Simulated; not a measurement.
# CdTiO3, PBE: a self-consistent calculation at fixed positions

Program: an electronic-structure code (development build), plane waves with its own PAW datasets. The cell matches entry 1010902 of the Crystallography Open Database, at 1.045 times its volume per atom.

## Input

Lengths are in Å, energies in eV and positions fractional. Keys for the starting density, mixing and convergence are left out.

```yaml
crystal:
  lattice:
    - [3.805691, 0.0, 0.0]
    - [0.0, 3.805691, 0.0]
    - [0.0, 0.0, 3.805691]
  atoms:
    - { symbol: Cd, position: [0.0, 0.0, 0.0] }
    - { symbol: Ti, position: [0.5, 0.5, 0.5] }
    - { symbol: O, position: [0.0, 0.0, 0.5] }
    - { symbol: O, position: [0.5, 0.0, 0.0] }
    - { symbol: O, position: [0.0, 0.5, 0.0] }
kpoints:
  mp_grid: { grid: [5, 5, 5], shift: [0.0, 0.0, 0.0] }
magnetization:
  spin_polarized: false
scf:
  occupations: { method: fermi_dirac }
  lower_state_search: "off"
hamiltonian:
  pseudopotentials: { kind: paw }
  xc: pbe
basis:
  ecutwfc: 420
```

## Result

- Free energy: -12449.0138 eV per cell, -2489.8028 eV per atom (its zero depends on the PAW datasets)
- Energy extrapolated to zero smearing: -12448.9004 eV per cell
- Valence electrons: 50
- k-points at the start of the run: 10
- Spin: not polarised

Electrons near each atom are the smooth valence density's integral over a sphere (radii in Å: Cd 1.40, Ti 1.40, O 0.95). The spheres may overlap, only waves up to 11 Å⁻¹ are summed, and the values aren't ionic charges.

| Atom | Electrons |
|---|---|
| Cd 1 | 20.62 |
| Ti 2 | 10.20 |
| O 3 | 5.74 |
| O 4 | 5.74 |
| O 5 | 5.74 |

Long-wave Fourier components of the smooth valence density, as the integral over the cell of the density times exp(-iG·r), in electrons:

| h k l | d, Å | Re | Im |
|---|---|---|---|
| 0 0 1 | 3.806 | 12.0 | 0.00 |
| 0 1 0 | 3.806 | 12.0 | 0.00 |
| 1 0 0 | 3.806 | 12.0 | 0.00 |
| 0 1 1 | 2.691 | 14.8 | 0.00 |
| 0 1 -1 | 2.691 | 14.8 | 0.00 |
| 1 0 1 | 2.691 | 14.8 | 0.00 |
| 1 0 -1 | 2.691 | 14.8 | 0.00 |
| 1 1 0 | 2.691 | 14.8 | 0.00 |
| 1 -1 0 | 2.691 | 14.8 | 0.00 |
| 1 1 1 | 2.197 | -5.31 | 0.00 |
| 1 1 -1 | 2.197 | -5.31 | 0.00 |
| 1 -1 1 | 2.197 | -5.31 | 0.00 |
| 1 -1 -1 | 2.197 | -5.31 | 0.00 |
| 0 0 2 | 1.903 | 21.7 | 0.00 |

This state isn't known to be the ground state.
